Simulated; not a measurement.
# KY4Cl8, revPBE: a self-consistent calculation at fixed positions

Program: an electronic-structure code (development build), plane waves with its own PAW datasets. The cell is a known structure type with other elements put in, then strained and with its atoms displaced. It was generated, and needn't be a real material.

## Input

Lengths are in Å, energies in eV and positions fractional. Keys for the starting density, mixing and convergence are left out.

```yaml
crystal:
  lattice:
    - [-0.000303, -0.002093, 4.188338]
    - [6.675114, -6.690572, 2.097024]
    - [6.671358, 6.686513, -2.097992]
  atoms:
    - { symbol: K, position: [0.511406, 0.993091, 0.013876] }
    - { symbol: "Y", position: [0.16605, 0.185426, 0.507953] }
    - { symbol: "Y", position: [0.348569, 0.489285, 0.193005] }
    - { symbol: "Y", position: [0.80979, 0.830276, 0.49166] }
    - { symbol: "Y", position: [0.65655, 0.509916, 0.822356] }
    - { symbol: Cl, position: [0.522488, 0.30568, 0.383638] }
    - { symbol: Cl, position: [0.859107, 0.607062, 0.290724] }
    - { symbol: Cl, position: [0.490887, 0.698183, 0.624767] }
    - { symbol: Cl, position: [0.151621, 0.385694, 0.715901] }
    - { symbol: Cl, position: [0.802756, 0.037655, 0.643258] }
    - { symbol: Cl, position: [0.872236, 0.365957, 0.047149] }
    - { symbol: Cl, position: [0.253696, 0.955504, 0.358125] }
    - { symbol: Cl, position: [0.145298, 0.643844, 0.947114] }
kpoints:
  mp_grid: { grid: [5, 2, 2], shift: [0.5, 0.0, 0.0] }
magnetization:
  spin_polarized: false
scf:
  occupations: { method: fermi_dirac, width: 0.0441 }
  lower_state_search: "off"
hamiltonian:
  pseudopotentials: { kind: paw }
  xc: revpbe
basis:
  ecutwfc: 420
```

## Result

- Free energy: -25631.7177 eV per cell, -1971.6706 eV per atom (its zero depends on the PAW datasets)
- Energy extrapolated to zero smearing: -25631.6731 eV per cell
- Valence electrons: 109
- k-points at the start of the run: 12
- Spin: not polarised

Electrons near each atom are the smooth valence density's integral over a sphere (radii in Å: K 1.40, Y 1.40, Cl 1.28). The spheres may overlap, only waves up to 11 Å⁻¹ are summed, and the values aren't ionic charges.

| Atom | Electrons |
|---|---|
| K 1 | 7.79 |
| Y 2 | 8.99 |
| Y 3 | 9.08 |
| Y 4 | 9.08 |
| Y 5 | 9.06 |
| Cl 6 | 6.37 |
| Cl 7 | 6.37 |
| Cl 8 | 6.33 |
| Cl 9 | 6.35 |
| Cl 10 | 6.34 |
| Cl 11 | 6.34 |
| Cl 12 | 6.35 |
| Cl 13 | 6.31 |

Long-wave Fourier components of the smooth valence density, as its integral over the cell times exp(-iG·r), in electrons:

| h k l | d, Å | Re | Im |
|---|---|---|---|
| 0 1 0 | 9.450 | -13.0 | 0.21 |
| 0 0 1 | 9.445 | -12.1 | -0.54 |
| 0 1 -1 | 6.688 | -16.3 | 1.02 |
| 0 1 1 | 6.673 | -18.3 | 0.66 |
| 0 2 0 | 4.725 | 13.7 | 2.40 |
| 0 0 2 | 4.722 | 8.84 | 0.60 |
| 0 2 -1 | 4.229 | 14.9 | 1.04 |
| 0 1 -2 | 4.228 | 24.2 | 2.32 |
| 0 2 1 | 4.222 | 22.8 | -2.14 |
| 0 1 2 | 4.221 | 19.2 | -2.71 |
| 1 1 -1 | 3.998 | -2.23 | -1.29 |
| 1 0 -1 | 3.996 | 2.26 | -1.76 |
| 1 1 0 | 3.996 | -7.60 | -0.98 |
| 1 0 0 | 3.996 | -4.02 | 0.66 |

This state isn't known to be the ground state.
